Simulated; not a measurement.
# Y2N2, a composed functional: a self-consistent calculation at fixed positions

Program: an electronic-structure code (development build), plane waves with its own PAW datasets. The cell is disordered. It was generated, and needn't be a real material.

## Input

Lengths are in Å, energies in eV and positions fractional. Keys for the starting density, mixing and convergence are left out.

```yaml
crystal:
  lattice:
    - [3.691429, -0.132353, -0.05338]
    - [-0.093286, 4.003083, 0.099312]
    - [0.377709, 0.624069, 4.099966]
  atoms:
    - { symbol: "Y", position: [0.944119, 0.003122, 0.955475] }
    - { symbol: "Y", position: [0.297533, 0.477175, 0.378776] }
    - { symbol: "N", position: [0.481317, 0.350686, 0.888208] }
    - { symbol: "N", position: [0.805024, 0.780056, 0.501887] }
kpoints:
  mp_grid: { grid: [5, 5, 5], shift: [0.5, 0.5, 0.5] }
magnetization:
  spin_polarized: false
scf:
  occupations: { method: fermi_dirac, width: 0.0258 }
  lower_state_search: "off"
hamiltonian:
  pseudopotentials: { kind: paw }
  xc: { exchange: { rpbe: 0.16, pbe: 0.84 }, correlation: pbe }
basis:
  ecutwfc: 420
```

## Result

- Free energy: -8470.5786 eV per cell, -2117.6447 eV per atom (its zero depends on the PAW datasets)
- Energy extrapolated to zero smearing: -8470.5786 eV per cell
- Valence electrons: 32
- k-points at the start of the run: 63
- Spin: not polarised

Electrons near each atom are the smooth valence density's integral over a sphere (radii in Å: Y 1.40, N 1.02). The spheres may overlap, only waves up to 11 Å⁻¹ are summed, and the values aren't ionic charges.

| Atom | Electrons |
|---|---|
| Y 1 | 9.24 |
| Y 2 | 9.25 |
| N 3 | 4.85 |
| N 4 | 4.81 |

Long-wave Fourier components of the smooth valence density, as its integral over the cell times exp(-iG·r), in electrons:

| h k l | d, Å | Re | Im |
|---|---|---|---|
| 0 0 1 | 4.088 | 0.66 | -0.17 |
| 0 1 0 | 3.935 | -1.56 | -0.40 |
| 1 0 0 | 3.675 | 1.51 | -0.64 |
| 0 1 1 | 3.125 | 8.34 | -1.52 |
| 1 0 1 | 2.853 | -1.70 | 1.81 |
| 1 -1 0 | 2.789 | 12.2 | 3.19 |
| 1 0 -1 | 2.627 | 4.77 | 1.29 |
| 0 1 -1 | 2.613 | 4.36 | -7.76 |
| 1 1 0 | 2.593 | 3.70 | 10.2 |
| 1 1 1 | 2.387 | 7.22 | 0.27 |
| 1 -1 -1 | 2.374 | -2.18 | -3.30 |
| 1 -1 1 | 2.240 | 4.00 | -1.16 |
| 0 0 2 | 2.044 | 5.11 | 6.67 |
| 1 1 -1 | 2.035 | 4.44 | -2.00 |

This state isn't known to be the ground state.
